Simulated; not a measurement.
# Mn4As2, PBE: a self-consistent calculation at fixed positions

Program: an electronic-structure code (development build), plane waves with its own PAW datasets. The cell matches entry 9008324 of the Crystallography Open Database, at 1.034 times its volume per atom.

## Input

Lengths are in Å, energies in eV and positions fractional. Keys for the starting density, mixing and convergence are left out.

```yaml
crystal:
  lattice:
    - [3.811607, 0.0, 0.0]
    - [0.0, 3.811607, 0.0]
    - [0.0, 0.0, 6.34897]
  atoms:
    - { symbol: Mn, position: [0.0, 0.0, 0.0] }
    - { symbol: Mn, position: [0.5, 0.5, 0.0] }
    - { symbol: Mn, position: [0.5, 0.0, 0.67] }
    - { symbol: Mn, position: [0.0, 0.5, 0.33] }
    - { symbol: As, position: [0.5, 0.0, 0.265] }
    - { symbol: As, position: [0.0, 0.5, 0.735] }
kpoints:
  mp_grid: { grid: [5, 5, 3], shift: [0.0, 0.0, 0.0] }
magnetization:
  spin_polarized: false
scf:
  occupations: { method: fermi_dirac }
  lower_state_search: "off"
hamiltonian:
  pseudopotentials: { kind: paw }
  xc: pbe
basis:
  ecutwfc: 420
```

## Result

- Free energy: -25305.8997 eV per cell, -4217.6500 eV per atom (its zero depends on the PAW datasets)
- Energy extrapolated to zero smearing: -25305.7114 eV per cell
- Valence electrons: 90
- k-points at the start of the run: 12
- Spin: not polarised

Electrons near each atom are the smooth valence density's integral over a sphere (radii in Å: Mn 1.40, As 1.40). The spheres may overlap, only waves up to 11 Å⁻¹ are summed, and the values aren't ionic charges.

| Atom | Electrons |
|---|---|
| Mn 1 | 14.65 |
| Mn 2 | 14.65 |
| Mn 3 | 14.26 |
| Mn 4 | 14.26 |
| As 5 | 14.26 |
| As 6 | 14.26 |

Long-wave Fourier components of the smooth valence density, as its integral over the cell times exp(-iG·r), in electrons:

| h k l | d, Å | Re | Im |
|---|---|---|---|
| 0 0 1 | 6.349 | 11.7 | 0.00 |
| 0 1 1 | 3.268 | 0.00 | -1.87 |
| 0 1 -1 | 3.268 | 0.00 | 1.87 |
| 1 0 1 | 3.268 | 0.00 | 1.87 |
| 1 0 -1 | 3.268 | 0.00 | -1.87 |
| 0 0 2 | 3.175 | -10.4 | 0.00 |
| 1 1 0 | 2.695 | -18.6 | 0.00 |
| 1 -1 0 | 2.695 | -18.6 | 0.00 |
| 1 1 1 | 2.481 | 28.5 | 0.00 |
| 1 1 -1 | 2.481 | 28.5 | 0.00 |
| 1 -1 1 | 2.481 | 28.5 | 0.00 |
| 1 -1 -1 | 2.481 | 28.5 | 0.00 |
| 0 1 2 | 2.439 | 0.00 | -11.8 |
| 0 1 -2 | 2.439 | 0.00 | 11.8 |

This state isn't known to be the ground state.
